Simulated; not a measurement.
# O4Na4Cu4, PBE +U: a self-consistent calculation at fixed positions

Program: an electronic-structure code (development build), plane waves with its own PAW datasets. The cell matches entry 1536949 of the Crystallography Open Database, at 1.008 times its volume per atom. It carries a charge of -2 e.

## Input

Lengths are in Å, energies in eV and positions fractional. Keys for the starting density, mixing and convergence are left out.

```yaml
crystal:
  lattice:
    - [-4.44174954, 4.44174954, 2.33892375]
    - [4.44174954, -4.44174954, 2.33892375]
    - [4.44174954, 4.44174954, -2.33892375]
  atoms:
    - { symbol: O, position: [0.0, 0.2917, 0.2917] }
    - { symbol: O, position: [0.2917, 0.0, 0.2917] }
    - { symbol: O, position: [0.0, 0.7083, 0.7083] }
    - { symbol: O, position: [0.7083, 0.0, 0.7083] }
    - { symbol: Na, position: [0.1736, 0.5, 0.6736] }
    - { symbol: Na, position: [0.5, 0.8264, 0.3264] }
    - { symbol: Na, position: [0.8264, 0.5, 0.3264] }
    - { symbol: Na, position: [0.5, 0.1736, 0.6736] }
    - { symbol: Cu, position: [0.1483, 0.1483, 0.2966] }
    - { symbol: Cu, position: [0.1483, 0.8517, 0.0] }
    - { symbol: Cu, position: [0.8517, 0.8517, 0.7034] }
    - { symbol: Cu, position: [0.8517, 0.1483, 0.0] }
kpoints:
  mp_grid: { grid: [4, 4, 3], shift: [0.0, 0.0, 0.0] }
magnetization:
  spin_polarized: true
scf:
  occupations: { method: fermi_dirac, width: 0.0624 }
hamiltonian:
  pseudopotentials: { kind: paw }
  xc: pbe
  hubbard:
    projectors: all-electron-ortho-atomic
    sites: [{ species: Cu, l: d, u_eff: 1.16 }]
total_charge: -2
basis:
  ecutwfc: 420
```

## Result

- Free energy: -34701.6444 eV per cell, -2891.8037 eV per atom (its zero depends on the PAW datasets)
- Energy extrapolated to zero smearing: -34701.6287 eV per cell
- Valence electrons: 138
- k-points at the start of the run: 17
- Spin: collinear, with every site's spin moment under 0.01 μB

Electrons near each atom are the smooth valence density's integral over a sphere (radii in Å: O 0.95, Na 1.40, Cu 1.40). The spheres may overlap, only waves up to 11 Å⁻¹ are summed, and the values aren't ionic charges.

| Atom | Electrons |
|---|---|
| O 1 | 5.72 |
| O 2 | 5.72 |
| O 3 | 5.72 |
| O 4 | 5.72 |
| Na 5 | 8.49 |
| Na 6 | 8.49 |
| Na 7 | 8.49 |
| Na 8 | 8.49 |
| Cu 9 | 19.26 |
| Cu 10 | 19.26 |
| Cu 11 | 19.26 |
| Cu 12 | 19.26 |

Long-wave Fourier components of the smooth valence density, as the integral over the cell of the density times exp(-iG·r), in electrons:

| h k l | d, Å | Re | Im |
|---|---|---|---|
| 0 0 1 | 6.282 | 4.28 | 0.00 |
| 1 -1 0 | 6.282 | 4.28 | 0.00 |
| 1 -1 1 | 4.442 | -11.3 | 0.00 |
| 1 -1 -1 | 4.442 | -11.3 | 0.00 |
| 0 1 0 | 4.139 | 38.6 | 0.00 |
| 0 1 -1 | 4.139 | 38.6 | 0.00 |
| 1 0 0 | 4.139 | 38.6 | 0.00 |
| 1 0 -1 | 4.139 | 38.6 | 0.00 |
| 0 0 2 | 3.141 | -26.4 | 0.00 |
| 2 -2 0 | 3.141 | -26.4 | 0.00 |
| 0 1 1 | 3.028 | -6.45 | 0.00 |
| 0 1 -2 | 3.028 | -6.45 | 0.00 |
| 1 0 1 | 3.028 | -6.45 | 0.00 |
| 1 0 -2 | 3.028 | -6.45 | 0.00 |

This state isn't known to be the ground state.
